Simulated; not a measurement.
# ThAu2In, r2SCAN: a self-consistent calculation at fixed positions

Program: an electronic-structure code (development build), plane waves with its own PAW datasets. The cell is disordered. It was generated, and needn't be a real material.

## Input

Lengths are in Å, energies in eV and positions fractional. Keys for the starting density, mixing and convergence are left out.

```yaml
crystal:
  lattice:
    - [4.125636, 0.408123, 0.139744]
    - [-0.704761, 4.44114, -0.206642]
    - [-0.105931, 0.902191, 4.929754]
  atoms:
    - { symbol: Th, position: [0.74264, 0.433089, 0.503246] }
    - { symbol: Au, position: [0.328175, 0.409433, 0.014225] }
    - { symbol: Au, position: [0.274354, 0.871677, 0.262007] }
    - { symbol: In, position: [0.249862, 0.9427, 0.75209] }
kpoints:
  mp_grid: { grid: [4, 4, 4], shift: [0.5, 0.5, 0.5] }
magnetization:
  spin_polarized: false
scf:
  occupations: { method: fermi_dirac, width: 0.0354 }
  lower_state_search: "off"
hamiltonian:
  pseudopotentials: { kind: paw }
  xc: r2scan
basis:
  ecutwfc: 500
```

## Result

- Free energy: -45183.6975 eV per cell, -11295.9244 eV per atom (its zero depends on the PAW datasets)
- Energy extrapolated to zero smearing: -45183.6922 eV per cell
- Valence electrons: 63
- k-points at the start of the run: 32
- Spin: not polarised

Electrons near each atom are the smooth valence density's integral over a sphere (radii in Å: Th 1.40, Au 1.40, In 1.40). The spheres may overlap, only waves up to 11 Å⁻¹ are summed, and the values aren't ionic charges.

| Atom | Electrons |
|---|---|
| Th 1 | 8.51 |
| Au 2 | 18.20 |
| Au 3 | 18.27 |
| In 4 | 11.93 |

Long-wave Fourier components of the smooth valence density, as its integral over the cell times exp(-iG·r), in electrons:

| h k l | d, Å | Re | Im |
|---|---|---|---|
| 0 0 1 | 4.963 | 7.10 | -6.54 |
| 0 1 0 | 4.450 | 0.79 | 3.48 |
| 1 0 0 | 4.138 | -9.44 | -30.6 |
| 0 1 1 | 3.567 | -1.15 | -5.98 |
| 1 0 1 | 3.240 | -10.8 | -11.9 |
| 1 -1 0 | 3.133 | -3.52 | -12.1 |
| 1 0 -1 | 3.119 | -0.20 | -16.1 |
| 0 1 -1 | 3.107 | -12.4 | -5.33 |
| 1 1 0 | 2.937 | 10.3 | -7.65 |
| 1 -1 -1 | 2.735 | 10.2 | 2.97 |
| 1 1 1 | 2.670 | -3.51 | 9.60 |
| 1 -1 1 | 2.572 | 11.1 | 12.8 |
| 0 0 2 | 2.481 | -3.85 | -0.15 |
| 1 1 -1 | 2.406 | -1.29 | 15.1 |

This state isn't known to be the ground state.
